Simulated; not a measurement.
# SBa, PBE: a self-consistent calculation at fixed positions

Program: an electronic-structure code (development build), plane waves with its own PAW datasets. The system is an isolated atom, molecule or cluster in a periodic box.

## Input

Lengths are in Å, energies in eV and positions fractional. Keys for the starting density, mixing and convergence are left out.

```yaml
crystal:
  lattice:
    - [9.938633, 0.0, 0.0]
    - [0.0, 14.531103, 0.0]
    - [0.0, 0.0, 13.483137]
  atoms:
    - { symbol: S, position: [0.962233, 0.268276, 0.742645] }
    - { symbol: Ba, position: [0.989651, 0.05579, 0.529303] }
kpoints:
  mp_grid: { grid: [1, 1, 1], shift: [0.0, 0.0, 0.0] }
magnetization:
  spin_polarized: false
scf:
  occupations: { method: fermi_dirac }
  lower_state_search: "off"
hamiltonian:
  pseudopotentials: { kind: paw }
  xc: pbe
basis:
  ecutwfc: 420
```

## Result

- Free energy: -6848.1290 eV per cell, -3424.0645 eV per atom (its zero depends on the PAW datasets)
- Energy extrapolated to zero smearing: -6847.9599 eV per cell
- Valence electrons: 16
- k-points at the start of the run: 1
- Spin: not polarised

Electrons near each atom are the smooth valence density's integral over a sphere (radii in Å: S 1.32, Ba 1.40). The spheres may overlap, only waves up to 11 Å⁻¹ are summed, and the values aren't ionic charges.

| Atom | Electrons |
|---|---|
| S 1 | 4.88 |
| Ba 2 | 7.22 |

Long-wave Fourier components of the smooth valence density, as its integral over the cell times exp(-iG·r), in electrons:

| h k l | d, Å | Re | Im |
|---|---|---|---|
| 0 1 0 | 14.531 | 7.63 | -9.32 |
| 0 0 1 | 13.483 | -8.95 | 7.88 |
| 1 0 0 | 9.939 | 14.1 | 1.96 |
| 0 1 1 | 9.884 | -1.12 | 3.84 |
| 0 1 -1 | 9.884 | -14.2 | 2.34 |
| 1 1 0 | 8.203 | 8.31 | -7.94 |
| 1 -1 0 | 8.203 | 5.27 | 8.61 |
| 1 0 1 | 8.000 | -9.41 | 6.42 |
| 1 0 -1 | 8.000 | -6.54 | -7.56 |
| 0 2 0 | 7.266 | 0.38 | -3.67 |
| 1 1 1 | 7.008 | -1.24 | 4.35 |
| 1 1 -1 | 7.008 | -12.9 | 0.34 |
| 1 -1 1 | 7.008 | -12.3 | -3.84 |
| 1 -1 -1 | 7.008 | -0.88 | -2.60 |

This state isn't known to be the ground state.
